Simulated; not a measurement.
# FeGe7O16, r2SCAN: a self-consistent calculation at fixed positions

Program: an electronic-structure code (development build), plane waves with its own PAW datasets. The cell is a crystal's, with a point defect. It was generated, and needn't be a real material.

## Input

Lengths are in Å, energies in eV and positions fractional. Keys for the starting density, mixing and convergence are left out.

```yaml
crystal:
  lattice:
    - [4.41739819, 4.41739819, 0.0]
    - [-4.41739819, 4.41739819, 0.0]
    - [0.0, 0.0, 5.83096562]
  atoms:
    - { symbol: Fe, position: [0.0, 0.0, 0.0], spin: 5.0 }
    - { symbol: Ge, position: [0.0, 0.0, 0.5] }
    - { symbol: Ge, position: [0.5, 0.5, 0.0] }
    - { symbol: Ge, position: [0.5, 0.5, 0.5] }
    - { symbol: Ge, position: [0.5, 0.0, 0.25] }
    - { symbol: Ge, position: [0.5, 0.0, 0.75] }
    - { symbol: Ge, position: [0.0, 0.5, 0.25] }
    - { symbol: Ge, position: [0.0, 0.5, 0.75] }
    - { symbol: O, position: [0.322235451, 0.0, 0.0] }
    - { symbol: O, position: [0.304, 0.0, 0.5] }
    - { symbol: O, position: [0.804, 0.5, 0.0] }
    - { symbol: O, position: [0.804, 0.5, 0.5] }
    - { symbol: O, position: [0.677764549, 0.0, 0.0] }
    - { symbol: O, position: [0.696, 0.0, 0.5] }
    - { symbol: O, position: [0.196, 0.5, 0.0] }
    - { symbol: O, position: [0.196, 0.5, 0.5] }
    - { symbol: O, position: [0.5, 0.696, 0.25] }
    - { symbol: O, position: [0.5, 0.696, 0.75] }
    - { symbol: O, position: [0.0, 0.207728547, 0.264959881] }
    - { symbol: O, position: [0.0, 0.207728547, 0.735040119] }
    - { symbol: O, position: [0.5, 0.304, 0.25] }
    - { symbol: O, position: [0.5, 0.304, 0.75] }
    - { symbol: O, position: [0.0, 0.792271453, 0.264959881] }
    - { symbol: O, position: [0.0, 0.792271453, 0.735040119] }
kpoints:
  mp_grid: { grid: [3, 3, 3], shift: [0.0, 0.0, 0.0] }
magnetization:
  spin_polarized: true
scf:
  occupations: { method: fermi_dirac }
hamiltonian:
  pseudopotentials: { kind: paw }
  xc: r2scan
basis:
  ecutwfc: 500
total_charge: -1
```

## Result

- Free energy: -43692.9322 eV per cell, -1820.5388 eV per atom (its zero depends on the PAW datasets)
- Energy extrapolated to zero smearing: -43692.9317 eV per cell
- Valence electrons: 211
- k-points at the start of the run: 8
- Spin: collinear

Electrons near each atom are the smooth valence density's integral over a sphere (radii in Å: Fe 1.40, Ge 1.40, O 0.95). The spheres may overlap, only waves up to 11 Å⁻¹ are summed, and the values aren't ionic charges. The spin moments are the program's own, from other spheres that don't overlap.

| Atom | Electrons | Spin moment, μB |
|---|---|---|
| Fe 1 | 15.79 | 3.95 |
| Ge 2 | 14.46 | 0.00 |
| Ge 3 | 14.34 | 0.00 |
| Ge 4 | 14.36 | 0.00 |
| Ge 5 | 14.63 | 0.00 |
| Ge 6 | 14.63 | 0.00 |
| Ge 7 | 14.63 | 0.00 |
| Ge 8 | 14.63 | 0.00 |
| O 9 | 5.90 | 0.10 |
| O 10 | 5.86 | 0.00 |
| O 11 | 5.86 | 0.00 |
| O 12 | 5.87 | 0.02 |
| O 13 | 5.90 | 0.10 |
| O 14 | 5.86 | 0.00 |
| O 15 | 5.86 | 0.00 |
| O 16 | 5.87 | 0.02 |
| O 17 | 5.86 | 0.00 |
| O 18 | 5.86 | 0.00 |
| O 19 | 5.86 | 0.11 |
| O 20 | 5.86 | 0.11 |
| O 21 | 5.86 | 0.00 |
| O 22 | 5.86 | 0.00 |
| O 23 | 5.86 | 0.11 |
| O 24 | 5.86 | 0.11 |

Long-wave Fourier components of the smooth valence density, as its integral over the cell times exp(-iG·r), in electrons:

| h k l | d, Å | Re | Im |
|---|---|---|---|
| 0 1 0 | 6.247 | 0.45 | 0.00 |
| 1 0 0 | 6.247 | 0.91 | 0.00 |
| 0 0 1 | 5.831 | -0.10 | 0.00 |
| 1 1 0 | 4.417 | -0.70 | 0.00 |
| 1 -1 0 | 4.417 | -0.70 | 0.00 |
| 0 1 1 | 4.263 | 1.56 | 0.00 |
| 0 1 -1 | 4.263 | 1.56 | 0.00 |
| 1 0 1 | 4.263 | -1.21 | 0.00 |
| 1 0 -1 | 4.263 | -1.21 | 0.00 |
| 1 1 1 | 3.521 | 0.30 | 0.00 |
| 1 1 -1 | 3.521 | 0.30 | 0.00 |
| 1 -1 1 | 3.521 | 0.30 | 0.00 |
| 1 -1 -1 | 3.521 | 0.30 | 0.00 |
| 0 2 0 | 3.124 | 85.1 | 0.00 |

This state isn't known to be the ground state.
